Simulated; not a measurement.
# BiRbF5, r2SCAN: a self-consistent calculation at fixed positions

Program: an electronic-structure code (development build), plane waves with its own PAW datasets. The cell is a crystal's, with a point defect. It was generated, and needn't be a real material.

## Input

Lengths are in Å, energies in eV and positions fractional. Keys for the starting density, mixing and convergence are left out.

```yaml
crystal:
  lattice:
    - [3.888384, 2.25936, 2.650657]
    - [-3.869875, 2.231533, 2.647074]
    - [-0.014844, -4.473285, 2.633951]
  atoms:
    - { symbol: Bi, position: [0.997874, 0.995536, 0.9907] }
    - { symbol: Rb, position: [0.501519, 0.496169, 0.50191] }
    - { symbol: F, position: [0.106089, 0.719382, 0.792875] }
    - { symbol: F, position: [0.789304, 0.099884, 0.711139] }
    - { symbol: F, position: [0.280471, 0.211429, 0.895436] }
    - { symbol: F, position: [0.901945, 0.286687, 0.206728] }
    - { symbol: F, position: [0.203992, 0.89985, 0.286643] }
kpoints:
  mp_grid: { grid: [4, 4, 4], shift: [0.0, 0.0, 0.0] }
magnetization:
  spin_polarized: true
scf:
  occupations: { method: cold, width: 0.0402 }
hamiltonian:
  pseudopotentials: { kind: paw }
  xc: r2scan
total_charge: 1
basis:
  ecutwfc: 500
```

## Result

- Free energy: -19740.8617 eV per cell, -2820.1231 eV per atom (its zero depends on the PAW datasets)
- Energy extrapolated to zero smearing: -19740.8617 eV per cell
- Valence electrons: 58
- k-points at the start of the run: 36
- Spin: collinear, with every site's spin moment under 0.01 μB

Electrons near each atom are the smooth valence density's integral over a sphere (radii in Å: Bi 1.40, Rb 1.40, F 0.96). The spheres may overlap, only waves up to 11 Å⁻¹ are summed, and the values aren't ionic charges.

| Atom | Electrons |
|---|---|
| Bi 1 | 13.79 |
| Rb 2 | 7.41 |
| F 3 | 6.76 |
| F 4 | 6.74 |
| F 5 | 6.78 |
| F 6 | 6.71 |
| F 7 | 6.72 |

Long-wave Fourier components of the smooth valence density, as its integral over the cell times exp(-iG·r), in electrons:

| h k l | d, Å | Re | Im |
|---|---|---|---|
| 1 0 0 | 5.144 | 17.3 | -6.54 |
| 0 1 0 | 5.121 | 13.9 | -6.28 |
| 0 0 1 | 5.115 | 10.1 | 4.74 |
| 1 0 -1 | 3.891 | 16.7 | -4.29 |
| 1 -1 0 | 3.879 | 6.97 | -2.96 |
| 0 1 -1 | 3.867 | 14.0 | -5.98 |
| 1 1 0 | 3.422 | 21.7 | 0.12 |
| 0 1 1 | 3.413 | 10.8 | -2.65 |
| 1 0 1 | 3.410 | 13.6 | -5.33 |
| 1 1 -1 | 3.098 | 14.8 | 2.64 |
| 1 -1 -1 | 3.098 | 7.78 | -5.27 |
| 1 -1 1 | 3.084 | 4.54 | 1.50 |
| 1 1 1 | 2.644 | -16.3 | -2.58 |
| 2 0 0 | 2.572 | -0.37 | 1.47 |

This state isn't known to be the ground state.
